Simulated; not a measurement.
# WCu2S4, r2SCAN with spin-orbit coupling: a self-consistent calculation at fixed positions

Program: an electronic-structure code (development build), plane waves with its own PAW datasets. The cell is strained, with displaced atoms. It was generated, and needn't be a real material.

## Input

Lengths are in Å, energies in eV and positions fractional. Keys for the starting density, mixing and convergence are left out.

```yaml
crystal:
  lattice:
    - [0.043312, 5.488193, 0.139221]
    - [5.447188, 0.043312, -0.025263]
    - [2.768611, 2.637014, -4.901583]
  atoms:
    - { symbol: W, position: [0.003321, 0.008738, 0.004769], spin: 1, spin_axis: [0.44537, 0.4242, -0.78848] }
    - { symbol: Cu, position: [0.015892, 0.482554, 0.953196], spin: 1, spin_axis: [0.44537, 0.4242, -0.78848] }
    - { symbol: Cu, position: [0.496715, 0.005745, 0.010725], spin: 1, spin_axis: [0.44537, 0.4242, -0.78848] }
    - { symbol: S, position: [0.36634, 0.360977, 0.743835] }
    - { symbol: S, position: [0.677901, 0.119101, 0.249464] }
    - { symbol: S, position: [0.852602, 0.872822, 0.807582] }
    - { symbol: S, position: [0.118538, 0.628741, 0.261552] }
kpoints:
  mp_grid: { grid: [4, 4, 4], shift: [0.5, 0.0, 0.5] }
magnetization:
  noncollinear: true
  spin_orbit: true
scf:
  occupations: { method: fermi_dirac }
hamiltonian:
  pseudopotentials: { kind: paw_fr }
  xc: r2scan
basis:
  ecutwfc: 500
```

## Result

- Free energy: -27256.9592 eV per cell, -3893.8513 eV per atom (its zero depends on the PAW datasets)
- Energy extrapolated to zero smearing: -27256.9590 eV per cell
- Valence electrons: 76
- k-points at the start of the run: 64
- Spin: spinor wavefunctions, with every site's spin moment under 0.01 μB

Electrons near each atom are the smooth valence density's integral over a sphere (radii in Å: W 1.40, Cu 1.40, S 1.32). The spheres may overlap, only waves up to 11 Å⁻¹ are summed, and the values aren't ionic charges.

| Atom | Electrons |
|---|---|
| W 1 | 13.25 |
| Cu 2 | 19.13 |
| Cu 3 | 18.96 |
| S 4 | 5.63 |
| S 5 | 5.69 |
| S 6 | 5.78 |
| S 7 | 5.43 |

Long-wave Fourier components of the smooth valence density, as the integral over the cell of the density times exp(-iG·r), in electrons:

| h k l | d, Å | Re | Im |
|---|---|---|---|
| 0 0 1 | 4.954 | 45.0 | 3.16 |
| 1 0 0 | 4.905 | 11.6 | -1.07 |
| 0 1 1 | 4.793 | 13.8 | -8.44 |
| 0 1 0 | 4.753 | 10.9 | -3.06 |
| 1 0 1 | 4.696 | 11.8 | 3.31 |
| 1 1 1 | 3.896 | -22.0 | -5.64 |
| 1 -1 0 | 3.833 | -22.1 | 4.16 |
| 1 1 0 | 3.107 | -22.0 | 10.4 |
| 1 -1 -1 | 3.096 | -19.6 | -4.60 |
| 1 1 2 | 3.019 | -21.1 | -17.0 |
| 1 -1 1 | 2.970 | -20.2 | 9.10 |
| 1 0 -1 | 2.895 | 5.79 | -4.77 |
| 0 1 2 | 2.836 | 8.54 | -10.9 |
| 0 1 -1 | 2.811 | 7.37 | 3.41 |

This state isn't known to be the ground state.
